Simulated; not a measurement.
# Bi4S4Br4, PBE: a self-consistent calculation at fixed positions

Program: an electronic-structure code (development build), plane waves with its own PAW datasets. The cell is strained, with displaced atoms. It was generated, and needn't be a real material.

## Input

Lengths are in Å, energies in eV and positions fractional. Keys for the starting density, mixing and convergence are left out.

```yaml
crystal:
  lattice:
    - [8.222047, 0.062253, 0.067069]
    - [0.075294, 10.022789, 0.076755]
    - [0.033534, 0.031731, 4.14122]
  atoms:
    - { symbol: Bi, position: [0.145494, 0.130992, 0.2357] }
    - { symbol: Bi, position: [0.861293, 0.882177, 0.746666] }
    - { symbol: Bi, position: [0.620866, 0.365051, 0.26557] }
    - { symbol: Bi, position: [0.356771, 0.622231, 0.778666] }
    - { symbol: S, position: [0.818294, 0.036424, 0.230823] }
    - { symbol: S, position: [0.174452, 0.959605, 0.709916] }
    - { symbol: S, position: [0.31904, 0.45984, 0.262067] }
    - { symbol: S, position: [0.702202, 0.521304, 0.728541] }
    - { symbol: Br, position: [0.482748, 0.819847, 0.248442] }
    - { symbol: Br, position: [0.53723, 0.185659, 0.749968] }
    - { symbol: Br, position: [0.986053, 0.654555, 0.223087] }
    - { symbol: Br, position: [0.020221, 0.316517, 0.745208] }
kpoints:
  mp_grid: { grid: [3, 2, 4], shift: [0.5, 0.0, 0.5] }
magnetization:
  spin_polarized: false
scf:
  occupations: { method: fermi_dirac }
  lower_state_search: "off"
hamiltonian:
  pseudopotentials: { kind: paw }
  xc: pbe
basis:
  ecutwfc: 420
```

## Result

- Free energy: -64332.1895 eV per cell, -5361.0158 eV per atom (its zero depends on the PAW datasets)
- Energy extrapolated to zero smearing: -64332.1890 eV per cell
- Valence electrons: 112
- k-points at the start of the run: 12
- Spin: not polarised

Electrons near each atom are the smooth valence density's integral over a sphere (radii in Å: Bi 1.40, S 1.32, Br 1.40). The spheres may overlap, only waves up to 11 Å⁻¹ are summed, and the values aren't ionic charges.

| Atom | Electrons |
|---|---|
| Bi 1 | 12.60 |
| Bi 2 | 12.64 |
| Bi 3 | 12.71 |
| Bi 4 | 12.58 |
| S 5 | 5.28 |
| S 6 | 5.26 |
| S 7 | 5.30 |
| S 8 | 5.21 |
| Br 9 | 6.02 |
| Br 10 | 6.10 |
| Br 11 | 5.99 |
| Br 12 | 6.04 |

Long-wave Fourier components of the smooth valence density, as its integral over the cell times exp(-iG·r), in electrons:

| h k l | d, Å | Re | Im |
|---|---|---|---|
| 0 1 0 | 10.021 | -0.62 | -2.71 |
| 1 0 0 | 8.221 | -0.26 | -0.68 |
| 1 1 0 | 6.403 | 21.0 | 2.83 |
| 1 -1 0 | 6.310 | 19.6 | 0.49 |
| 0 2 0 | 5.011 | 3.18 | 0.35 |
| 1 2 0 | 4.307 | -20.8 | -1.61 |
| 1 -2 0 | 4.250 | 25.8 | 2.90 |
| 0 0 1 | 4.141 | 0.87 | -0.15 |
| 2 0 0 | 4.110 | 0.29 | -1.00 |
| 0 1 1 | 3.847 | -16.1 | 1.94 |
| 2 1 0 | 3.823 | -30.3 | -1.83 |
| 0 1 -1 | 3.806 | 15.6 | 1.05 |
| 2 -1 0 | 3.783 | 27.1 | 0.22 |
| 1 0 1 | 3.722 | -1.17 | 0.30 |

This state isn't known to be the ground state.
